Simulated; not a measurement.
# HSiGaCa, PBE: a self-consistent calculation at fixed positions

Program: an electronic-structure code (development build), plane waves with its own PAW datasets. The cell matches entry 4124017 of the Crystallography Open Database, at 0.979 times its volume per atom.

## Input

Lengths are in Å, energies in eV and positions fractional. Keys for the starting density, mixing and convergence are left out.

```yaml
crystal:
  lattice:
    - [4.062761, 0.0, 0.0]
    - [-2.031381, 3.518458, 0.0]
    - [0.0, 0.0, 4.729809]
  atoms:
    - { symbol: H, position: [0.6667, 0.3333, 0.925] }
    - { symbol: Si, position: [0.3333, 0.6667, 0.4337] }
    - { symbol: Ga, position: [0.6667, 0.3333, 0.5568] }
    - { symbol: Ca, position: [0.0, 0.0, 0.0] }
kpoints:
  mp_grid: { grid: [5, 5, 4], shift: [0.0, 0.0, 0.0] }
magnetization:
  spin_polarized: false
scf:
  occupations: { method: fermi_dirac }
  lower_state_search: "off"
hamiltonian:
  pseudopotentials: { kind: paw }
  xc: pbe
basis:
  ecutwfc: 420
```

## Result

- Free energy: -6253.0220 eV per cell, -1563.2555 eV per atom (its zero depends on the PAW datasets)
- Energy extrapolated to zero smearing: -6253.0194 eV per cell
- Valence electrons: 28
- k-points at the start of the run: 33
- Spin: not polarised

Electrons near each atom are the smooth valence density's integral over a sphere (radii in Å: H 0.66, Si 1.40, Ga 1.40, Ca 1.40). The spheres may overlap, only waves up to 11 Å⁻¹ are summed, and the values aren't ionic charges.

| Atom | Electrons |
|---|---|
| H 1 | 0.68 |
| Si 2 | 3.40 |
| Ga 3 | 12.33 |
| Ca 4 | 8.45 |

Long-wave Fourier components of the smooth valence density, as its integral over the cell times exp(-iG·r), in electrons:

| h k l | d, Å | Re | Im |
|---|---|---|---|
| 0 0 1 | 4.730 | -4.24 | 3.21 |
| 0 1 0 | 3.518 | 0.13 | -7.76 |
| 1 0 0 | 3.518 | 0.13 | 7.76 |
| 1 -1 0 | 3.518 | 0.12 | -7.76 |
| 0 1 1 | 2.823 | 12.8 | 4.41 |
| 0 1 -1 | 2.823 | 6.26 | 7.39 |
| 1 0 1 | 2.823 | 6.26 | -7.39 |
| 1 0 -1 | 2.823 | 12.8 | -4.41 |
| 1 -1 1 | 2.823 | 12.8 | 4.40 |
| 1 -1 -1 | 2.823 | 6.26 | 7.39 |
| 0 0 2 | 2.365 | 11.0 | -4.43 |
| 1 1 0 | 2.031 | 11.1 | 0.00 |
| 1 -2 0 | 2.031 | 11.1 | 0.00 |
| 2 -1 0 | 2.031 | 11.1 | 0.00 |

This state isn't known to be the ground state.
